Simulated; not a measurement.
# Hg4Cu2Hf2, r2SCAN: a self-consistent calculation at fixed positions

Program: an electronic-structure code (development build), plane waves with its own PAW datasets. The cell is strained, with displaced atoms. It was generated, and needn't be a real material.

## Input

Lengths are in Å, energies in eV and positions fractional. Keys for the starting density, mixing and convergence are left out.

```yaml
crystal:
  lattice:
    - [-3.473622, -0.023039, 3.431919]
    - [3.415638, 0.027482, 3.373935]
    - [0.050521, 6.936563, 0.004442]
  atoms:
    - { symbol: Hg, position: [0.972724, 0.008912, 0.990304] }
    - { symbol: Hg, position: [0.48636, 0.474742, 0.508913] }
    - { symbol: Hg, position: [0.993387, 0.503852, 0.753343] }
    - { symbol: Hg, position: [0.484673, 0.023949, 0.253268] }
    - { symbol: Cu, position: [0.99478, 0.001977, 0.518723] }
    - { symbol: Cu, position: [0.508686, 0.489388, 0.991981] }
    - { symbol: Hf, position: [0.994392, 0.515618, 0.263575] }
    - { symbol: Hf, position: [0.507638, 0.005346, 0.770853] }
kpoints:
  mp_grid: { grid: [4, 4, 3], shift: [0.5, 0.0, 0.5] }
magnetization:
  spin_polarized: false
scf:
  occupations: { method: fermi_dirac }
  lower_state_search: "off"
hamiltonian:
  pseudopotentials: { kind: paw }
  xc: r2scan
basis:
  ecutwfc: 500
```

## Result

- Free energy: -100038.1741 eV per cell, -12504.7718 eV per atom (its zero depends on the PAW datasets)
- Energy extrapolated to zero smearing: -100038.1120 eV per cell
- Valence electrons: 170
- k-points at the start of the run: 24
- Spin: not polarised

Electrons near each atom are the smooth valence density's integral over a sphere (radii in Å: Hg 1.40, Cu 1.40, Hf 1.40). The spheres may overlap, only waves up to 11 Å⁻¹ are summed, and the values aren't ionic charges.

| Atom | Electrons |
|---|---|
| Hg 1 | 18.78 |
| Hg 2 | 18.74 |
| Hg 3 | 18.60 |
| Hg 4 | 18.59 |
| Cu 5 | 18.35 |
| Cu 6 | 18.38 |
| Hf 7 | 23.65 |
| Hf 8 | 23.75 |

Long-wave Fourier components of the smooth valence density, as its integral over the cell times exp(-iG·r), in electrons:

| h k l | d, Å | Re | Im |
|---|---|---|---|
| 0 0 1 | 6.936 | 1.18 | 5.02 |
| 1 0 0 | 4.883 | -0.12 | 3.81 |
| 0 1 0 | 4.801 | 0.16 | -5.51 |
| 1 0 -1 | 4.010 | -3.51 | 13.1 |
| 1 0 1 | 3.975 | -8.65 | -4.38 |
| 0 1 1 | 3.968 | 1.73 | 11.5 |
| 0 1 -1 | 3.927 | 1.05 | -10.6 |
| 0 0 2 | 3.468 | -6.43 | 7.38 |
| 1 -1 0 | 3.444 | -6.54 | -5.58 |
| 1 1 0 | 3.403 | -6.88 | 8.67 |
| 1 -1 -1 | 3.103 | 3.86 | -1.85 |
| 1 -1 1 | 3.067 | -6.10 | 5.12 |
| 1 1 1 | 3.057 | -0.18 | 2.34 |
| 1 1 -1 | 3.053 | -0.68 | -5.65 |

This state isn't known to be the ground state.
